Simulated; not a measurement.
# CsP3Zn4, PBE: a self-consistent calculation at fixed positions

Program: an electronic-structure code (development build), plane waves with its own PAW datasets. The cell is a crystal's, with a point defect. It was generated, and needn't be a real material.

## Input

Lengths are in Å, energies in eV and positions fractional. Keys for the starting density, mixing and convergence are left out.

```yaml
crystal:
  lattice:
    - [4.244117, 0.012197, -0.091222]
    - [0.012197, 4.003216, 0.012947]
    - [-0.230719, 0.032745, 10.465544]
  atoms:
    - { symbol: Cs, position: [0.029776, 0.992611, 0.493654] }
    - { symbol: P, position: [0.516543, 0.527123, 0.318718] }
    - { symbol: Zn, position: [0.435922, 0.518934, 0.768534] }
    - { symbol: P, position: [0.004098, 0.021583, 0.990628] }
    - { symbol: P, position: [0.939135, 0.505797, 0.162686] }
    - { symbol: Zn, position: [0.516213, 0.001691, 0.155894] }
    - { symbol: Zn, position: [0.974902, 0.522431, 0.860077] }
    - { symbol: Zn, position: [0.46363, 0.058677, 0.854464] }
kpoints:
  mp_grid: { grid: [4, 5, 2], shift: [0.0, 0.5, 0.5] }
magnetization:
  spin_polarized: false
scf:
  occupations: { method: fermi_dirac }
  lower_state_search: "off"
hamiltonian:
  pseudopotentials: { kind: paw }
  xc: pbe
basis:
  ecutwfc: 420
```

## Result

- Free energy: -21211.3448 eV per cell, -2651.4181 eV per atom (its zero depends on the PAW datasets)
- Energy extrapolated to zero smearing: -21211.2950 eV per cell
- Valence electrons: 72
- k-points at the start of the run: 20
- Spin: not polarised

Electrons near each atom are the smooth valence density's integral over a sphere (radii in Å: Cs 1.40, P 1.39, Zn 1.40). The spheres may overlap, only waves up to 11 Å⁻¹ are summed, and the values aren't ionic charges.

| Atom | Electrons |
|---|---|
| Cs 1 | 6.69 |
| P 2 | 4.31 |
| Zn 3 | 11.76 |
| P 4 | 4.52 |
| P 5 | 4.23 |
| Zn 6 | 11.12 |
| Zn 7 | 11.56 |
| Zn 8 | 11.65 |

Long-wave Fourier components of the smooth valence density, as its integral over the cell times exp(-iG·r), in electrons:

| h k l | d, Å | Re | Im |
|---|---|---|---|
| 0 0 1 | 10.458 | 19.2 | 11.8 |
| 0 0 2 | 5.229 | -13.4 | 13.8 |
| 1 0 0 | 4.241 | -11.0 | -3.12 |
| 0 1 0 | 4.003 | 1.37 | -0.66 |
| 1 0 -1 | 3.991 | -11.5 | 1.50 |
| 1 0 1 | 3.872 | 0.92 | 0.30 |
| 0 1 1 | 3.747 | 2.54 | -14.6 |
| 0 1 -1 | 3.730 | 0.54 | 11.0 |
| 0 0 3 | 3.486 | -29.8 | -2.20 |
| 1 0 -2 | 3.366 | 15.4 | -1.50 |
| 1 0 2 | 3.226 | 20.3 | 5.77 |
| 0 1 2 | 3.189 | 13.4 | -10.7 |
| 0 1 -2 | 3.169 | 10.6 | 9.21 |
| 1 1 0 | 2.920 | -12.3 | 2.60 |

This state isn't known to be the ground state.
